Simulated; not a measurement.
# Se2Ti, LDA with spin-orbit coupling: a self-consistent calculation at fixed positions

Program: an electronic-structure code (development build), plane waves with its own PAW datasets. The cell is a known structure type with other elements put in, at an estimated volume. It was generated, and needn't be a real material.

## Input

Lengths are in Å, energies in eV and positions fractional. Keys for the starting density, mixing and convergence are left out.

```yaml
crystal:
  lattice:
    - [3.25445631, 0.0, 0.0]
    - [-1.62722766, 2.81844585, 0.0]
    - [-1.62722766, 0.93948228, 6.39028051]
  atoms:
    - { symbol: Se, position: [0.7497, 0.2503, 0.249] }
    - { symbol: Ti, position: [0.3333, 0.6667, 0.0], spin: 1, spin_axis: [-0.2443, 0.14105, 0.95939] }
    - { symbol: Se, position: [0.5833, 0.4167, 0.75] }
kpoints:
  mp_grid: { grid: [6, 6, 3], shift: [0.5, 0.5, 0.0] }
magnetization:
  noncollinear: true
  spin_orbit: true
scf:
  occupations: { method: fermi_dirac }
hamiltonian:
  pseudopotentials: { kind: paw_fr }
  xc: lda
basis:
  ecutwfc: 420
```

## Result

- Free energy: -13220.1162 eV per cell, -4406.7054 eV per atom (its zero depends on the PAW datasets)
- Energy extrapolated to zero smearing: -13220.0973 eV per cell
- Valence electrons: 44
- k-points at the start of the run: 108
- Spin: spinor wavefunctions, with every site's spin moment under 0.01 μB

Electrons near each atom are the smooth valence density's integral over a sphere (radii in Å: Se 1.40, Ti 1.40). The spheres may overlap, only waves up to 11 Å⁻¹ are summed, and the values aren't ionic charges.

| Atom | Electrons |
|---|---|
| Se 1 | 15.19 |
| Ti 2 | 11.39 |
| Se 3 | 15.18 |

Long-wave Fourier components of the smooth valence density, as its integral over the cell times exp(-iG·r), in electrons:

| h k l | d, Å | Re | Im |
|---|---|---|---|
| 0 0 1 | 6.390 | 10.6 | 0.00 |
| 0 0 2 | 3.195 | -15.0 | -0.14 |
| 0 1 0 | 2.788 | -12.5 | -9.62 |
| 1 0 0 | 2.788 | -12.5 | 9.62 |
| 1 -1 -1 | 2.788 | -12.5 | -9.63 |
| 0 1 1 | 2.704 | -8.47 | -3.06 |
| 1 0 -1 | 2.704 | -8.47 | 3.06 |
| 1 -1 0 | 2.704 | -8.48 | -3.05 |
| 0 1 -1 | 2.429 | 1.60 | 13.2 |
| 1 0 1 | 2.429 | 1.60 | -13.2 |
| 1 -1 -2 | 2.429 | 1.58 | 13.2 |
| 0 1 2 | 2.271 | 4.67 | 18.0 |
| 1 0 -2 | 2.271 | 4.67 | -18.0 |
| 1 -1 1 | 2.271 | 4.67 | 18.0 |

This state isn't known to be the ground state.
